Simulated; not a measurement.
# Br6Ir2, PBE: a self-consistent calculation at fixed positions

Program: an electronic-structure code (development build), plane waves with its own PAW datasets. The cell is strained, with displaced atoms. It was generated, and needn't be a real material.

## Input

Lengths are in Å, energies in eV and positions fractional. Keys for the starting density, mixing and convergence are left out.

```yaml
crystal:
  lattice:
    - [6.251377, -0.079752, -0.143935]
    - [3.195186, -5.623388, -0.043601]
    - [2.154204, 0.005297, -6.03658]
  atoms:
    - { symbol: Br, position: [0.402004, 0.646168, 0.239603] }
    - { symbol: Br, position: [0.938246, 0.652812, 0.772758] }
    - { symbol: Br, position: [0.57264, 0.346062, 0.786611] }
    - { symbol: Br, position: [0.088875, 0.342249, 0.224941] }
    - { symbol: Ir, position: [0.174499, 0.661196, 0.006585] }
    - { symbol: Ir, position: [0.851731, 0.346023, 0.005123] }
    - { symbol: Br, position: [0.220002, 0.000167, 0.770103] }
    - { symbol: Br, position: [0.777955, 0.987621, 0.226182] }
kpoints:
  mp_grid: { grid: [4, 3, 3], shift: [0.5, 0.5, 0.0] }
magnetization:
  spin_polarized: false
scf:
  occupations: { method: fermi_dirac }
  lower_state_search: "off"
hamiltonian:
  pseudopotentials: { kind: paw }
  xc: pbe
basis:
  ecutwfc: 420
```

## Result

- Free energy: -40571.2643 eV per cell, -5071.4080 eV per atom (its zero depends on the PAW datasets)
- Energy extrapolated to zero smearing: -40571.2632 eV per cell
- Valence electrons: 76
- k-points at the start of the run: 18
- Spin: not polarised

Electrons near each atom are the smooth valence density's integral over a sphere (radii in Å: Br 1.40, Ir 1.40). The spheres may overlap, only waves up to 11 Å⁻¹ are summed, and the values aren't ionic charges.

| Atom | Electrons |
|---|---|
| Br 1 | 6.23 |
| Br 2 | 6.20 |
| Br 3 | 6.20 |
| Br 4 | 6.24 |
| Ir 5 | 16.24 |
| Ir 6 | 16.02 |
| Br 7 | 6.16 |
| Br 8 | 6.16 |

Long-wave Fourier components of the smooth valence density, as the integral over the cell of the density times exp(-iG·r), in electrons:

| h k l | d, Å | Re | Im |
|---|---|---|---|
| 0 0 1 | 5.985 | 34.1 | -1.17 |
| 0 1 0 | 5.582 | -17.2 | 0.52 |
| 1 1 0 | 5.232 | 13.5 | 0.47 |
| 1 0 0 | 5.116 | 16.7 | -2.62 |
| 1 1 1 | 4.751 | 12.6 | -0.76 |
| 1 0 1 | 4.698 | 14.4 | -1.27 |
| 0 1 -1 | 4.105 | -14.2 | -0.89 |
| 0 1 1 | 4.060 | -13.5 | 0.34 |
| 1 1 -1 | 3.438 | 8.42 | -0.34 |
| 1 0 -1 | 3.392 | 11.7 | -0.46 |
| 1 2 0 | 3.178 | -20.7 | 2.47 |
| 1 -1 0 | 3.100 | -19.3 | 1.30 |
| 2 1 1 | 3.096 | 18.2 | -4.43 |
| 1 2 1 | 3.050 | -2.71 | 3.80 |

This state isn't known to be the ground state.
